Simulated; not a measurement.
# Ga2SiMn3Ho3, r2SCAN: a self-consistent calculation at fixed positions

Program: an electronic-structure code (development build), plane waves with its own PAW datasets. The cell is disordered. It was generated, and needn't be a real material.

## Input

Lengths are in Å, energies in eV and positions fractional. Keys for the starting density, mixing and convergence are left out.

```yaml
crystal:
  lattice:
    - [5.672571, 0.183699, 0.003476]
    - [-0.409656, 5.928103, -0.033131]
    - [-0.126213, -0.019605, 5.782862]
  atoms:
    - { symbol: Ga, position: [0.547214, 0.264147, 0.485194] }
    - { symbol: Ga, position: [0.229926, 0.533468, 0.443652] }
    - { symbol: Si, position: [0.87908, 0.339262, 0.72997] }
    - { symbol: Mn, position: [0.7653, 0.082364, 0.154147] }
    - { symbol: Mn, position: [0.576556, 0.9352, 0.760347] }
    - { symbol: Mn, position: [0.18427, 0.185801, 0.986022] }
    - { symbol: Ho, position: [0.556012, 0.518668, 0.074685] }
    - { symbol: Ho, position: [0.056853, 0.71387, 0.982295] }
    - { symbol: Ho, position: [0.123209, 0.99704, 0.510328] }
kpoints:
  mp_grid: { grid: [3, 3, 3], shift: [0.0, 0.0, 0.0] }
magnetization:
  spin_polarized: false
scf:
  occupations: { method: fermi_dirac, width: 0.0407 }
  lower_state_search: standard
hamiltonian:
  pseudopotentials: { kind: paw }
  xc: r2scan
basis:
  ecutwfc: 500
```

## Result

- Free energy: -53907.8884 eV per cell, -5989.7654 eV per atom (its zero depends on the PAW datasets)
- Energy extrapolated to zero smearing: -53907.7244 eV per cell
- Valence electrons: 138
- k-points at the start of the run: 14
- Spin: not polarised

Electrons near each atom are the smooth valence density's integral over a sphere (radii in Å: Ga 1.40, Si 1.40, Mn 1.40, Ho 1.40). The spheres may overlap, only waves up to 11 Å⁻¹ are summed, and the values aren't ionic charges.

| Atom | Electrons |
|---|---|
| Ga 1 | 12.34 |
| Ga 2 | 12.05 |
| Si 3 | 3.37 |
| Mn 4 | 14.26 |
| Mn 5 | 14.16 |
| Mn 6 | 14.31 |
| Ho 7 | 19.00 |
| Ho 8 | 19.01 |
| Ho 9 | 18.99 |

Long-wave Fourier components of the smooth valence density, as its integral over the cell times exp(-iG·r), in electrons:

| h k l | d, Å | Re | Im |
|---|---|---|---|
| 0 1 0 | 5.938 | 11.5 | -5.13 |
| 0 0 1 | 5.783 | 15.3 | -3.75 |
| 1 0 0 | 5.670 | 0.16 | -11.6 |
| 1 -1 0 | 4.178 | 10.0 | -7.96 |
| 0 1 -1 | 4.160 | -3.62 | -1.96 |
| 0 1 1 | 4.126 | -20.0 | 24.7 |
| 1 0 -1 | 4.093 | -1.01 | 13.4 |
| 1 1 0 | 4.028 | 19.8 | 17.7 |
| 1 0 1 | 4.006 | 7.94 | 13.1 |
| 1 -1 -1 | 3.403 | 5.44 | 11.7 |
| 1 -1 1 | 3.371 | 9.92 | -6.46 |
| 1 1 -1 | 3.338 | -15.3 | 20.1 |
| 1 1 1 | 3.273 | 2.85 | -24.3 |
| 0 2 0 | 2.969 | 18.7 | -18.5 |

This state isn't known to be the ground state.
